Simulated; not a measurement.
# TlCs2F6Bi, r2SCAN: a self-consistent calculation at fixed positions

Program: an electronic-structure code (development build), plane waves with its own PAW datasets. The cell is a slab in vacuum. It was generated, and needn't be a real material.

## Input

Lengths are in Å, energies in eV and positions fractional. Keys for the starting density, mixing and convergence are left out.

```yaml
crystal:
  lattice:
    - [6.729063, 0.0, 0.0]
    - [-0.374564, 6.822997, 0.0]
    - [0.0, 0.0, 19.88601742]
  atoms:
    - { symbol: Tl, position: [0.427773, 0.625871, 0.43102589] }
    - { symbol: Cs, position: [0.900356, 0.650619, 0.56324985] }
    - { symbol: Cs, position: [0.393419, 0.1316, 0.56285145] }
    - { symbol: F, position: [0.900322, 0.157084, 0.54305239] }
    - { symbol: F, position: [0.116509, 0.380622, 0.43263889] }
    - { symbol: F, position: [0.378028, 0.663591, 0.57256399] }
    - { symbol: F, position: [0.637547, 0.915796, 0.43809698] }
    - { symbol: F, position: [0.619603, 0.340138, 0.427591] }
    - { symbol: F, position: [0.109505, 0.891094, 0.42979024] }
    - { symbol: Bi, position: [0.892234, 0.156634, 0.42743601] }
kpoints:
  mp_grid: { grid: [3, 3, 1], shift: [0.0, 0.0, 0.0] }
magnetization:
  spin_polarized: false
scf:
  occupations: { method: fermi_dirac }
  lower_state_search: "off"
hamiltonian:
  pseudopotentials: { kind: paw }
  xc: r2scan
efield:
  axis: 3
  dipole_correction: true
basis:
  ecutwfc: 500
```

## Result

- Free energy: -40106.2016 eV per cell, -4010.6202 eV per atom (its zero depends on the PAW datasets)
- Energy extrapolated to zero smearing: -40106.2016 eV per cell
- Valence electrons: 88
- k-points at the start of the run: 5
- Spin: not polarised

Electrons near each atom are the smooth valence density's integral over a sphere (radii in Å: Tl 1.40, Cs 1.40, F 0.96, Bi 1.40). The spheres may overlap, only waves up to 11 Å⁻¹ are summed, and the values aren't ionic charges.

| Atom | Electrons |
|---|---|
| Tl 1 | 11.17 |
| Cs 2 | 6.66 |
| Cs 3 | 6.66 |
| F 4 | 6.67 |
| F 5 | 6.73 |
| F 6 | 6.65 |
| F 7 | 6.70 |
| F 8 | 6.70 |
| F 9 | 6.66 |
| Bi 10 | 12.53 |

Long-wave Fourier components of the smooth valence density, as its integral over the cell times exp(-iG·r), in electrons:

| h k l | d, Å | Re | Im |
|---|---|---|---|
| 0 0 1 | 19.886 | -79.4 | -11.8 |
| 0 0 2 | 9.943 | 56.0 | 20.7 |
| 0 1 0 | 6.823 | 2.47 | -4.23 |
| 1 0 0 | 6.719 | 1.28 | 2.71 |
| 0 0 3 | 6.629 | -24.5 | -24.6 |
| 0 1 1 | 6.454 | -6.35 | 3.03 |
| 0 1 -1 | 6.454 | 1.28 | 5.02 |
| 1 0 1 | 6.365 | 1.37 | -3.89 |
| 1 0 -1 | 6.365 | -4.20 | -1.47 |
| 0 1 2 | 5.626 | 9.04 | -1.80 |
| 0 1 -2 | 5.626 | -3.67 | -5.12 |
| 1 0 2 | 5.567 | -2.94 | 4.45 |
| 1 0 -2 | 5.567 | 6.46 | 0.76 |
| 0 0 4 | 4.971 | -6.97 | 22.8 |

This state isn't known to be the ground state.
